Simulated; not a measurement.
# S8Cu4Cd2Ge2, PBE: a self-consistent calculation at fixed positions

Program: an electronic-structure code (development build), plane waves with its own PAW datasets. The cell is strained, with displaced atoms. It was generated, and needn't be a real material.

## Input

Lengths are in Å, energies in eV and positions fractional. Keys for the starting density, mixing and convergence are left out.

```yaml
crystal:
  lattice:
    - [7.713583, -0.064499, -0.0268]
    - [-0.054965, 6.653161, 0.017198]
    - [-0.021947, 0.016526, 6.241149]
  atoms:
    - { symbol: S, position: [0.233225, 0.346092, 0.357327] }
    - { symbol: S, position: [0.296747, 0.669489, 0.804904] }
    - { symbol: S, position: [0.802522, 0.376358, 0.345038] }
    - { symbol: S, position: [0.732749, 0.672622, 0.847985] }
    - { symbol: S, position: [0.004955, 0.229293, 0.814904] }
    - { symbol: S, position: [0.490807, 0.821272, 0.318654] }
    - { symbol: Cu, position: [0.245429, 0.273894, 0.000295] }
    - { symbol: Cu, position: [0.269916, 0.691487, 0.459634] }
    - { symbol: Cu, position: [0.725742, 0.335402, 0.986127] }
    - { symbol: Cu, position: [0.771277, 0.661436, 0.478808] }
    - { symbol: S, position: [0.026525, 0.845496, 0.356569] }
    - { symbol: S, position: [0.505729, 0.149207, 0.87583] }
    - { symbol: Cd, position: [0.969424, 0.858098, 0.017991] }
    - { symbol: Cd, position: [0.539295, 0.138878, 0.545813] }
    - { symbol: Ge, position: [6.4e-05, 0.207527, 0.467306] }
    - { symbol: Ge, position: [0.512594, 0.843995, 0.00329] }
kpoints:
  mp_grid: { grid: [3, 3, 3], shift: [0.0, 0.0, 0.5] }
magnetization:
  spin_polarized: false
scf:
  occupations: { method: fermi_dirac }
  lower_state_search: "off"
hamiltonian:
  pseudopotentials: { kind: paw }
  xc: pbe
basis:
  ecutwfc: 420
```

## Result

- Free energy: -58817.9512 eV per cell, -3676.1219 eV per atom (its zero depends on the PAW datasets)
- Energy extrapolated to zero smearing: -58817.9502 eV per cell
- Valence electrons: 192
- k-points at the start of the run: 14
- Spin: not polarised

Electrons near each atom are the smooth valence density's integral over a sphere (radii in Å: S 1.32, Cu 1.40, Cd 1.40, Ge 1.40). The spheres may overlap, only waves up to 11 Å⁻¹ are summed, and the values aren't ionic charges.

| Atom | Electrons |
|---|---|
| S 1 | 5.49 |
| S 2 | 5.34 |
| S 3 | 5.71 |
| S 4 | 5.45 |
| S 5 | 5.49 |
| S 6 | 5.79 |
| Cu 7 | 18.63 |
| Cu 8 | 19.03 |
| Cu 9 | 18.65 |
| Cu 10 | 18.72 |
| S 11 | 5.58 |
| S 12 | 5.88 |
| Cd 13 | 18.93 |
| Cd 14 | 18.95 |
| Ge 15 | 13.57 |
| Ge 16 | 13.60 |

Long-wave Fourier components of the smooth valence density, as the integral over the cell of the density times exp(-iG·r), in electrons:

| h k l | d, Å | Re | Im |
|---|---|---|---|
| 1 0 0 | 7.713 | -1.63 | 7.52 |
| 0 1 0 | 6.652 | 3.12 | -1.75 |
| 0 0 1 | 6.241 | 0.61 | -4.52 |
| 1 -1 0 | 5.079 | -3.60 | -6.44 |
| 1 1 0 | 4.997 | -5.71 | -2.84 |
| 1 0 -1 | 4.868 | 7.13 | 11.9 |
| 1 0 1 | 4.835 | -2.06 | -8.58 |
| 0 1 1 | 4.563 | 18.9 | -12.8 |
| 0 1 -1 | 4.540 | -2.47 | -17.9 |
| 1 -1 -1 | 3.956 | 16.9 | -2.50 |
| 1 -1 1 | 3.923 | 23.4 | -11.2 |
| 1 1 -1 | 3.902 | 5.03 | 4.56 |
| 1 1 1 | 3.899 | -3.51 | -2.33 |
| 2 0 0 | 3.856 | -11.6 | 0.72 |

This state isn't known to be the ground state.
